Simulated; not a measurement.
# Ge4S4, r2SCAN with spin-orbit coupling: a self-consistent calculation at fixed positions

Program: an electronic-structure code (development build), plane waves with its own PAW datasets. The cell is a known structure type with other elements put in, then strained and with its atoms displaced. It was generated, and needn't be a real material.

## Input

Lengths are in Å, energies in eV and positions fractional. Keys for the starting density, mixing and convergence are left out.

```yaml
crystal:
  lattice:
    - [4.314037, 0.003357, 0.025217]
    - [0.002927, 3.851902, -0.003017]
    - [0.062121, -0.008523, 10.54775]
  atoms:
    - { symbol: Ge, position: [0.106603, 0.224546, 0.872681] }
    - { symbol: Ge, position: [0.374963, 0.236899, 0.370716] }
    - { symbol: Ge, position: [0.62657, 0.753564, 0.620368] }
    - { symbol: Ge, position: [0.922011, 0.744728, 0.110882] }
    - { symbol: S, position: [0.533059, 0.223706, 0.151534] }
    - { symbol: S, position: [0.990032, 0.295895, 0.652495] }
    - { symbol: S, position: [0.993844, 0.813592, 0.323738] }
    - { symbol: S, position: [0.525618, 0.800011, 0.820422] }
kpoints:
  mp_grid: { grid: [4, 5, 2], shift: [0.5, 0.0, 0.0] }
magnetization:
  noncollinear: true
  spin_orbit: true
scf:
  occupations: { method: fermi_dirac }
hamiltonian:
  pseudopotentials: { kind: paw_fr }
  xc: r2scan
basis:
  ecutwfc: 500
```

## Result

- Free energy: -20823.7409 eV per cell, -2602.9676 eV per atom (its zero depends on the PAW datasets)
- Energy extrapolated to zero smearing: -20823.7407 eV per cell
- Valence electrons: 80
- k-points at the start of the run: 20
- Spin: spinor wavefunctions, with every site's spin moment under 0.01 μB

Electrons near each atom are the smooth valence density's integral over a sphere (radii in Å: Ge 1.40, S 1.32). The spheres may overlap, only waves up to 11 Å⁻¹ are summed, and the values aren't ionic charges.

| Atom | Electrons |
|---|---|
| Ge 1 | 12.59 |
| Ge 2 | 12.64 |
| Ge 3 | 12.91 |
| Ge 4 | 12.71 |
| S 5 | 5.30 |
| S 6 | 5.34 |
| S 7 | 5.36 |
| S 8 | 5.42 |

Long-wave Fourier components of the smooth valence density, as the integral over the cell of the density times exp(-iG·r), in electrons:

| h k l | d, Å | Re | Im |
|---|---|---|---|
| 0 0 1 | 10.547 | 0.55 | 0.55 |
| 0 0 2 | 5.274 | -6.74 | -1.29 |
| 1 0 0 | 4.314 | 2.96 | 0.28 |
| 1 0 1 | 4.009 | 14.1 | -1.01 |
| 1 0 -1 | 3.976 | 19.6 | -0.29 |
| 0 1 0 | 3.852 | 4.56 | -0.07 |
| 0 1 -1 | 3.620 | 1.69 | 0.81 |
| 0 1 1 | 3.616 | 0.03 | -0.26 |
| 0 0 3 | 3.516 | 1.85 | -1.03 |
| 1 0 2 | 3.358 | 27.0 | 0.28 |
| 1 0 -2 | 3.320 | -24.2 | 1.99 |
| 0 1 -2 | 3.113 | -30.8 | -2.53 |
| 0 1 2 | 3.108 | 28.3 | 5.97 |
| 1 1 0 | 2.875 | -23.9 | -0.22 |

This state isn't known to be the ground state.
